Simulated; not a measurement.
# Mo2Bi3Sb, HSE06: a self-consistent calculation at fixed positions

Program: an electronic-structure code (development build), plane waves with its own PAW datasets. The cell is a crystal's, with a point defect. It was generated, and needn't be a real material.

## Input

Lengths are in Å, energies in eV and positions fractional. Keys for the starting density, mixing and convergence are left out.

```yaml
crystal:
  lattice:
    - [-3.162576, 3.179311, 2.73424]
    - [3.161021, -3.176995, 2.729714]
    - [3.165605, 3.180024, -2.731532]
  atoms:
    - { symbol: Mo, position: [0.254011, 0.242515, 0.987206] }
    - { symbol: Mo, position: [0.761217, 0.749189, 0.002752] }
    - { symbol: Bi, position: [0.661262, 0.200303, 0.812531] }
    - { symbol: Bi, position: [0.150537, 0.337636, 0.507152] }
    - { symbol: Sb, position: [0.35273, 0.837134, 0.202386] }
    - { symbol: Bi, position: [0.837251, 0.665954, 0.493132] }
kpoints:
  mp_grid: { grid: [3, 3, 2], shift: [0, 0, 0] }
magnetization:
  spin_polarized: false
scf:
  occupations: { method: cold, width: 0.1254 }
hamiltonian:
  pseudopotentials: { kind: paw }
  xc: hse06
basis:
  ecutwfc: 420
```

## Result

The hybrid ran on the mesh above. Its free energy and density were then corrected to a 4×4×4 mesh, by adding the change that a PBE run showed between the two meshes.

- Free energy: -53600.3479 eV per cell, -8933.3913 eV per atom (its zero depends on the PAW datasets)
- Valence electrons: 88
- k-points at the start of the run: 10
- Spin: not polarised

Electrons near each atom are the smooth valence density's integral over a sphere (radii in Å: Mo 1.40, Bi 1.40, Sb 1.40). The spheres may overlap, only waves up to 11 Å⁻¹ are summed, and the values aren't ionic charges.

| Atom | Electrons |
|---|---|
| Mo 1 | 13.16 |
| Mo 2 | 13.20 |
| Bi 3 | 13.30 |
| Bi 4 | 13.22 |
| Sb 5 | 13.42 |
| Bi 6 | 13.26 |

Long-wave Fourier components of the smooth valence density, as its integral over the cell times exp(-iG·r), in electrons:

| h k l | d, Å | Re | Im |
|---|---|---|---|
| 0 0 1 | 4.487 | 6.90 | -0.19 |
| 1 -1 0 | 4.483 | 8.47 | -2.64 |
| 1 0 0 | 4.146 | -0.18 | 0.43 |
| 0 1 -1 | 4.143 | -5.93 | 1.43 |
| 1 0 -1 | 4.136 | -0.31 | -0.91 |
| 0 1 0 | 4.134 | -1.33 | -0.33 |
| 1 -1 1 | 3.180 | 5.54 | -0.28 |
| 1 -1 -1 | 3.163 | 1.26 | -3.94 |
| 1 1 -1 | 2.732 | 14.9 | -0.35 |
| 1 0 1 | 2.522 | -19.1 | 1.27 |
| 2 -1 0 | 2.521 | 22.7 | 2.21 |
| 0 1 -2 | 2.521 | -19.2 | -0.12 |
| 1 -2 1 | 2.519 | 23.5 | 3.12 |
| 1 0 -2 | 2.515 | 20.3 | 1.43 |

This state isn't known to be the ground state.
